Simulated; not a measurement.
# V2Ge2Se6, PBE: a self-consistent calculation at fixed positions

Program: an electronic-structure code (development build), plane waves with its own PAW datasets. The cell is a known structure type with other elements put in, then strained and with its atoms displaced. It was generated, and needn't be a real material.

## Input

Lengths are in Å, energies in eV and positions fractional. Keys for the starting density, mixing and convergence are left out.

```yaml
crystal:
  lattice:
    - [3.240542, 5.67682, 0.010734]
    - [-3.215343, 5.662271, -0.018248]
    - [0.024274, -0.003634, 5.448371]
  atoms:
    - { symbol: V, position: [0.014028, 0.00033, 0.019843] }
    - { symbol: V, position: [0.993865, 0.990134, 0.506273] }
    - { symbol: Ge, position: [0.310802, 0.35795, 0.71883] }
    - { symbol: Ge, position: [0.665268, 0.670341, 0.243974] }
    - { symbol: Se, position: [0.166651, 0.157798, 0.228206] }
    - { symbol: Se, position: [0.818616, 0.337939, 0.755074] }
    - { symbol: Se, position: [0.658421, 0.165621, 0.227334] }
    - { symbol: Se, position: [0.837095, 0.854905, 0.754646] }
    - { symbol: Se, position: [0.162995, 0.669745, 0.27397] }
    - { symbol: Se, position: [0.345761, 0.829832, 0.743954] }
kpoints:
  mp_grid: { grid: [3, 3, 4], shift: [0.0, 0.0, 0.5] }
magnetization:
  spin_polarized: false
scf:
  occupations: { method: fermi_dirac }
  lower_state_search: "off"
hamiltonian:
  pseudopotentials: { kind: paw }
  xc: pbe
basis:
  ecutwfc: 420
```

## Result

- Free energy: -47227.8258 eV per cell, -4722.7826 eV per atom (its zero depends on the PAW datasets)
- Energy extrapolated to zero smearing: -47227.7043 eV per cell
- Valence electrons: 150
- k-points at the start of the run: 18
- Spin: not polarised

Electrons near each atom are the smooth valence density's integral over a sphere (radii in Å: V 1.40, Ge 1.40, Se 1.40). The spheres may overlap, only waves up to 11 Å⁻¹ are summed, and the values aren't ionic charges.

| Atom | Electrons |
|---|---|
| V 1 | 13.32 |
| V 2 | 13.23 |
| Ge 3 | 12.27 |
| Ge 4 | 12.26 |
| Se 5 | 15.32 |
| Se 6 | 15.10 |
| Se 7 | 15.13 |
| Se 8 | 15.33 |
| Se 9 | 15.29 |
| Se 10 | 15.11 |

Long-wave Fourier components of the smooth valence density, as its integral over the cell times exp(-iG·r), in electrons:

| h k l | d, Å | Re | Im |
|---|---|---|---|
| 1 1 0 | 5.670 | 26.4 | 1.38 |
| 1 0 0 | 5.621 | 23.7 | -0.55 |
| 0 1 0 | 5.599 | 25.0 | 1.75 |
| 0 0 1 | 5.448 | 0.15 | -0.75 |
| 1 1 -1 | 3.931 | -2.30 | -6.73 |
| 1 0 1 | 3.926 | -3.68 | 3.23 |
| 1 1 1 | 3.926 | 1.75 | -3.72 |
| 0 1 -1 | 3.921 | 6.40 | -1.45 |
| 1 0 -1 | 3.898 | 3.69 | 4.30 |
| 0 1 1 | 3.888 | 0.83 | -6.01 |
| 2 1 0 | 3.268 | 14.6 | 4.69 |
| 1 2 0 | 3.255 | 14.9 | 0.78 |
| 1 -1 0 | 3.228 | 14.2 | 1.62 |
| 2 2 0 | 2.835 | -29.2 | 1.26 |

This state isn't known to be the ground state.
